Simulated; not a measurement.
# CaF6Pd, PBE: a self-consistent calculation at fixed positions

Program: an electronic-structure code (development build), plane waves with its own PAW datasets. The cell is strained, with displaced atoms. It was generated, and needn't be a real material.

## Input

Lengths are in Å, energies in eV and positions fractional. Keys for the starting density, mixing and convergence are left out.

```yaml
crystal:
  lattice:
    - [2.652639, 4.688023, -0.079861]
    - [-2.61851, 4.668319, -0.092741]
    - [-2.617817, 1.456155, 4.894349]
  atoms:
    - { symbol: Ca, position: [0.50743, 0.997217, 0.512085] }
    - { symbol: F, position: [0.253925, 0.83738, 0.797978] }
    - { symbol: F, position: [0.906165, 0.451397, 0.790037] }
    - { symbol: F, position: [0.633142, 0.112509, 0.800272] }
    - { symbol: F, position: [0.749049, 0.135314, 0.22528] }
    - { symbol: F, position: [0.101153, 0.530868, 0.212214] }
    - { symbol: F, position: [0.365112, 0.891862, 0.197888] }
    - { symbol: Pd, position: [0.99001, 0.990136, 0.99934] }
kpoints:
  mp_grid: { grid: [4, 5, 4], shift: [0.0, 0.5, 0.0] }
magnetization:
  spin_polarized: false
scf:
  occupations: { method: fermi_dirac }
  lower_state_search: "off"
hamiltonian:
  pseudopotentials: { kind: paw }
  xc: pbe
basis:
  ecutwfc: 420
```

## Result

- Free energy: -13641.3008 eV per cell, -1705.1626 eV per atom (its zero depends on the PAW datasets)
- Energy extrapolated to zero smearing: -13641.3007 eV per cell
- Valence electrons: 70
- k-points at the start of the run: 42
- Spin: not polarised

Electrons near each atom are the smooth valence density's integral over a sphere (radii in Å: Ca 1.40, F 0.96, Pd 1.40). The spheres may overlap, only waves up to 11 Å⁻¹ are summed, and the values aren't ionic charges.

| Atom | Electrons |
|---|---|
| Ca 1 | 8.54 |
| F 2 | 6.68 |
| F 3 | 6.66 |
| F 4 | 6.74 |
| F 5 | 6.68 |
| F 6 | 6.68 |
| F 7 | 6.66 |
| Pd 8 | 17.90 |

Long-wave Fourier components of the smooth valence density, as its integral over the cell times exp(-iG·r), in electrons:

| h k l | d, Å | Re | Im |
|---|---|---|---|
| 0 0 1 | 4.927 | 17.3 | 0.38 |
| 1 1 0 | 4.507 | 8.18 | 2.44 |
| 1 0 0 | 4.381 | 8.55 | 0.92 |
| 0 1 1 | 4.344 | 9.38 | 1.11 |
| 1 0 -1 | 3.934 | 23.4 | 0.03 |
| 0 1 0 | 3.932 | 24.7 | 0.78 |
| 1 1 1 | 3.886 | 24.5 | 1.22 |
| 1 1 -1 | 2.953 | 12.7 | 0.42 |
| 1 0 1 | 2.863 | 12.9 | -0.78 |
| 0 1 2 | 2.844 | 14.5 | 1.05 |
| 2 1 0 | 2.692 | 0.69 | 1.12 |
| 1 2 1 | 2.674 | 1.22 | 0.91 |
| 1 -1 -1 | 2.635 | 0.22 | 0.59 |
| 0 1 -1 | 2.509 | 5.52 | 1.27 |

This state isn't known to be the ground state.
